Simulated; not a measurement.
# K2Zn2Sb2, a composed functional: a self-consistent calculation at fixed positions

Program: an electronic-structure code (development build), plane waves with its own PAW datasets. The cell is strained, with displaced atoms. It was generated, and needn't be a real material.

## Input

Lengths are in Å, energies in eV and positions fractional. Keys for the starting density, mixing and convergence are left out.

```yaml
crystal:
  lattice:
    - [4.547814, -0.002903, -0.039646]
    - [-2.276421, 3.930813, -0.005951]
    - [-0.091692, -0.068831, 10.606241]
  atoms:
    - { symbol: K, position: [0.946384, 0.962533, 0.992176] }
    - { symbol: K, position: [0.008265, 0.021296, 0.493494] }
    - { symbol: Zn, position: [0.320488, 0.664485, 0.740242] }
    - { symbol: Zn, position: [0.672996, 0.292612, 0.236932] }
    - { symbol: Sb, position: [0.340021, 0.616249, 0.263157] }
    - { symbol: Sb, position: [0.680467, 0.368307, 0.755021] }
kpoints:
  mp_grid: { grid: [3, 3, 1], shift: [0, 0, 0] }
magnetization:
  spin_polarized: false
scf:
  occupations: { method: methfessel_paxton, width: 0.0166 }
hamiltonian:
  pseudopotentials: { kind: paw }
  xc:
    exchange: pbe
    correlation: pbe
    exx: { coeff: 0.18, omega: 0.248 }
basis:
  ecutwfc: 420
```

## Result

The hybrid ran on the mesh above. Its free energy and density were then corrected to a 5×5×2 mesh, by adding the change that a PBE run showed between the two meshes.

- Free energy: -22692.4327 eV per cell, -3782.0721 eV per atom (its zero depends on the PAW datasets)
- Valence electrons: 72
- k-points at the start of the run: 5
- Spin: not polarised

Electrons near each atom are the smooth valence density's integral over a sphere (radii in Å: K 1.40, Zn 1.40, Sb 1.40). The spheres may overlap, only waves up to 11 Å⁻¹ are summed, and the values aren't ionic charges.

| Atom | Electrons |
|---|---|
| K 1 | 7.84 |
| K 2 | 7.84 |
| Zn 3 | 11.22 |
| Zn 4 | 11.19 |
| Sb 5 | 13.23 |
| Sb 6 | 13.24 |

Long-wave Fourier components of the smooth valence density, as the integral over the cell of the density times exp(-iG·r), in electrons:

| h k l | d, Å | Re | Im |
|---|---|---|---|
| 0 0 1 | 10.604 | -0.50 | 0.12 |
| 0 0 2 | 5.302 | -31.4 | 1.12 |
| 1 -1 0 | 3.938 | -5.92 | 3.21 |
| 1 0 0 | 3.933 | -6.98 | 2.23 |
| 0 1 0 | 3.929 | -10.7 | -1.13 |
| 1 0 -1 | 3.714 | 1.69 | 2.97 |
| 1 -1 -1 | 3.702 | -6.13 | -1.42 |
| 0 1 -1 | 3.700 | 2.80 | 1.70 |
| 1 -1 1 | 3.682 | 5.61 | -2.65 |
| 0 1 1 | 3.669 | -2.04 | -1.43 |
| 1 0 1 | 3.662 | -1.82 | 5.97 |
| 0 0 3 | 3.535 | 0.92 | -0.24 |
| 1 0 -2 | 3.192 | 26.0 | 0.05 |
| 0 1 -2 | 3.177 | 31.2 | 1.81 |

This state isn't known to be the ground state.
